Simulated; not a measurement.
# Ru2Si2La, PBE: a self-consistent calculation at fixed positions

Program: an electronic-structure code (development build), plane waves with its own PAW datasets. The cell is a known structure type with other elements put in, at an estimated volume. It was generated, and needn't be a real material.

## Input

Lengths are in Å, energies in eV and positions fractional. Keys for the starting density, mixing and convergence are left out.

```yaml
crystal:
  lattice:
    - [0.0, 4.302252, 0.0]
    - [4.302252, 0.0, 0.0]
    - [2.151126, 2.151126, -4.976898]
  atoms:
    - { symbol: Ru, position: [0.75, 0.25, 0.5] }
    - { symbol: Ru, position: [0.25, 0.75, 0.5] }
    - { symbol: Si, position: [0.375, 0.375, 0.25] }
    - { symbol: Si, position: [0.625, 0.625, 0.75] }
    - { symbol: La, position: [0.0, 0.0, 0.0] }
kpoints:
  mp_grid: { grid: [5, 5, 4], shift: [0.5, 0.5, 0.0] }
magnetization:
  spin_polarized: false
scf:
  occupations: { method: fermi_dirac }
  lower_state_search: "off"
hamiltonian:
  pseudopotentials: { kind: paw }
  xc: pbe
basis:
  ecutwfc: 420
```

## Result

- Free energy: -19283.1916 eV per cell, -3856.6383 eV per atom (its zero depends on the PAW datasets)
- Energy extrapolated to zero smearing: -19283.1416 eV per cell
- Valence electrons: 51
- k-points at the start of the run: 33
- Spin: not polarised

Electrons near each atom are the smooth valence density's integral over a sphere (radii in Å: Ru 1.40, Si 1.40, La 1.40). The spheres may overlap, only waves up to 11 Å⁻¹ are summed, and the values aren't ionic charges.

| Atom | Electrons |
|---|---|
| Ru 1 | 15.22 |
| Ru 2 | 15.22 |
| Si 3 | 3.68 |
| Si 4 | 3.68 |
| La 5 | 8.21 |

Long-wave Fourier components of the smooth valence density, as its integral over the cell times exp(-iG·r), in electrons:

| h k l | d, Å | Re | Im |
|---|---|---|---|
| 0 0 1 | 4.977 | -19.2 | 0.00 |
| 0 1 0 | 3.949 | 3.16 | 0.00 |
| 0 1 1 | 3.949 | 3.16 | 0.00 |
| 1 0 0 | 3.949 | 3.16 | 0.00 |
| 1 0 1 | 3.949 | 3.16 | 0.00 |
| 1 1 1 | 3.042 | -13.3 | 0.00 |
| 1 -1 0 | 3.042 | -13.3 | 0.00 |
| 0 1 2 | 2.627 | 4.05 | 0.00 |
| 0 1 -1 | 2.627 | 4.05 | 0.00 |
| 1 0 2 | 2.627 | 4.05 | 0.00 |
| 1 0 -1 | 2.627 | 4.05 | 0.00 |
| 1 1 0 | 2.596 | 19.6 | 0.00 |
| 1 1 2 | 2.596 | 19.6 | 0.00 |
| 1 -1 1 | 2.596 | 19.6 | 0.00 |

This state isn't known to be the ground state.
